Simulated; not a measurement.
# Pd4Gd2, PBE +U: a self-consistent calculation at fixed positions

Program: an electronic-structure code (development build), plane waves with its own PAW datasets. The cell matches entry 1542020 of the Crystallography Open Database, at 0.963 times its volume per atom.

## Input

Lengths are in Å, energies in eV and positions fractional. Keys for the starting density, mixing and convergence are left out.

```yaml
crystal:
  lattice:
    - [0.0, 4.03045028, 0.0]
    - [2.01522514, -2.01522514, 4.86794645]
    - [-4.03045028, 0.0, 9.73589289]
  atoms:
    - { symbol: Pd, position: [0.125, 0.25, 0.625] }
    - { symbol: Pd, position: [0.625, 0.25, 0.125] }
    - { symbol: Pd, position: [0.375, 0.75, 0.875] }
    - { symbol: Pd, position: [0.875, 0.75, 0.375] }
    - { symbol: Gd, position: [0.0, 0.0, 0.0] }
    - { symbol: Gd, position: [0.5, 0.0, 0.5] }
kpoints:
  mp_grid: { grid: [5, 5, 3], shift: [0.0, 0.5, 0.5] }
magnetization:
  spin_polarized: true
scf:
  occupations: { method: fermi_dirac }
hamiltonian:
  pseudopotentials: { kind: paw }
  xc: pbe
  hubbard:
    projectors: all-electron-ortho-atomic
    sites:
      - { species: Gd, l: f, u_eff: 3.67 }
      - { species: Pd, l: d, u_eff: 1.63 }
basis:
  ecutwfc: 420
```

## Result

- Free energy: -46556.2145 eV per cell, -7759.3691 eV per atom (its zero depends on the PAW datasets)
- Energy extrapolated to zero smearing: -46556.1405 eV per cell
- Valence electrons: 108
- k-points at the start of the run: 24
- Spin: collinear
- Total spin moment of the cell: about 14.9 μB

Electrons near each atom are the smooth valence density's integral over a sphere (radii in Å: Pd 1.40, Gd 1.40). The spheres may overlap, only waves up to 11 Å⁻¹ are summed, and the values aren't ionic charges. The spin moments are the program's own, from other spheres that don't overlap.

| Atom | Electrons | Spin moment, μB |
|---|---|---|
| Pd 1 | 17.19 | -0.02 |
| Pd 2 | 17.19 | -0.02 |
| Pd 3 | 17.19 | -0.02 |
| Pd 4 | 17.19 | -0.02 |
| Gd 5 | 15.50 | 7.17 |
| Gd 6 | 15.50 | 7.17 |

Long-wave Fourier components of the smooth valence density, as its integral over the cell times exp(-iG·r), in electrons:

| h k l | d, Å | Re | Im |
|---|---|---|---|
| 0 1 2 | 4.868 | -33.0 | 0.00 |
| 0 1 0 | 3.724 | 24.1 | 0.00 |
| 1 0 1 | 3.724 | 24.1 | 0.00 |
| 1 -1 -1 | 3.724 | 24.1 | 0.00 |
| 0 0 2 | 3.724 | 24.1 | 0.00 |
| 1 0 -1 | 2.850 | -24.7 | 0.00 |
| 1 -1 1 | 2.850 | -24.7 | 0.00 |
| 0 2 2 | 2.528 | 17.5 | 0.00 |
| 1 1 3 | 2.528 | 17.5 | 0.00 |
| 1 -2 -3 | 2.528 | 17.5 | 0.00 |
| 0 1 4 | 2.528 | 17.5 | 0.00 |
| 1 1 1 | 2.459 | 55.8 | 0.00 |
| 1 -2 -1 | 2.459 | 55.8 | 0.00 |
| 1 0 3 | 2.459 | 55.8 | 0.00 |

This state isn't known to be the ground state.
